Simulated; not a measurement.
# Ba2Ti2O6, r2SCAN: a self-consistent calculation at fixed positions

Program: an electronic-structure code (development build), plane waves with its own PAW datasets. The cell matches entry 1559964 of the Crystallography Open Database, at 0.983 times its volume per atom.

## Input

Lengths are in Å, energies in eV and positions fractional. Keys for the starting density, mixing and convergence are left out.

```yaml
crystal:
  lattice:
    - [3.96807558, 0.0, 0.0]
    - [0.0, 3.96807558, 0.0]
    - [0.0, 0.0, 8.00088565]
  atoms:
    - { symbol: Ba, position: [0.0, 0.0, 0.0] }
    - { symbol: Ba, position: [0.0, 0.0, 0.5] }
    - { symbol: Ti, position: [0.5, 0.5, 0.261] }
    - { symbol: Ti, position: [0.5, 0.5, 0.761] }
    - { symbol: O, position: [0.5, 0.5, 0.4895] }
    - { symbol: O, position: [0.5, 0.5, 0.9895] }
    - { symbol: O, position: [0.5, 0.0, 0.244] }
    - { symbol: O, position: [0.5, 0.0, 0.744] }
    - { symbol: O, position: [0.0, 0.5, 0.244] }
    - { symbol: O, position: [0.0, 0.5, 0.744] }
kpoints:
  mp_grid: { grid: [5, 5, 3], shift: [0.5, 0.5, 0.5] }
magnetization:
  spin_polarized: false
scf:
  occupations: { method: fermi_dirac }
hamiltonian:
  pseudopotentials: { kind: paw }
  xc: r2scan
basis:
  ecutwfc: 500
```

## Result

- Free energy: -20367.6000 eV per cell, -2036.7600 eV per atom (its zero depends on the PAW datasets)
- Energy extrapolated to zero smearing: -20367.6000 eV per cell
- Valence electrons: 80
- k-points at the start of the run: 12
- Spin: not polarised

Electrons near each atom are the smooth valence density's integral over a sphere (radii in Å: Ba 1.40, Ti 1.40, O 0.95). The spheres may overlap, only waves up to 11 Å⁻¹ are summed, and the values aren't ionic charges.

| Atom | Electrons |
|---|---|
| Ba 1 | 7.45 |
| Ba 2 | 7.45 |
| Ti 3 | 11.88 |
| Ti 4 | 11.88 |
| O 5 | 5.77 |
| O 6 | 5.77 |
| O 7 | 5.76 |
| O 8 | 5.76 |
| O 9 | 5.76 |
| O 10 | 5.76 |

Long-wave Fourier components of the smooth valence density, as its integral over the cell times exp(-iG·r), in electrons:

| h k l | d, Å | Re | Im |
|---|---|---|---|
| 0 0 2 | 4.000 | -17.0 | 2.22 |
| 0 1 0 | 3.968 | -17.0 | 0.00 |
| 1 0 0 | 3.968 | -17.0 | 0.00 |
| 0 1 2 | 2.817 | 10.8 | -3.08 |
| 0 1 -2 | 2.817 | 10.8 | 3.08 |
| 1 0 2 | 2.817 | 10.8 | -3.08 |
| 1 0 -2 | 2.817 | 10.8 | 3.08 |
| 1 1 0 | 2.806 | 10.8 | 0.00 |
| 1 -1 0 | 2.806 | 10.8 | 0.00 |
| 1 1 2 | 2.297 | 14.1 | 3.66 |
| 1 1 -2 | 2.297 | 14.1 | -3.66 |
| 1 -1 2 | 2.297 | 14.1 | 3.66 |
| 1 -1 -2 | 2.297 | 14.1 | -3.66 |
| 0 0 4 | 2.000 | 29.0 | 0.92 |

This state isn't known to be the ground state.
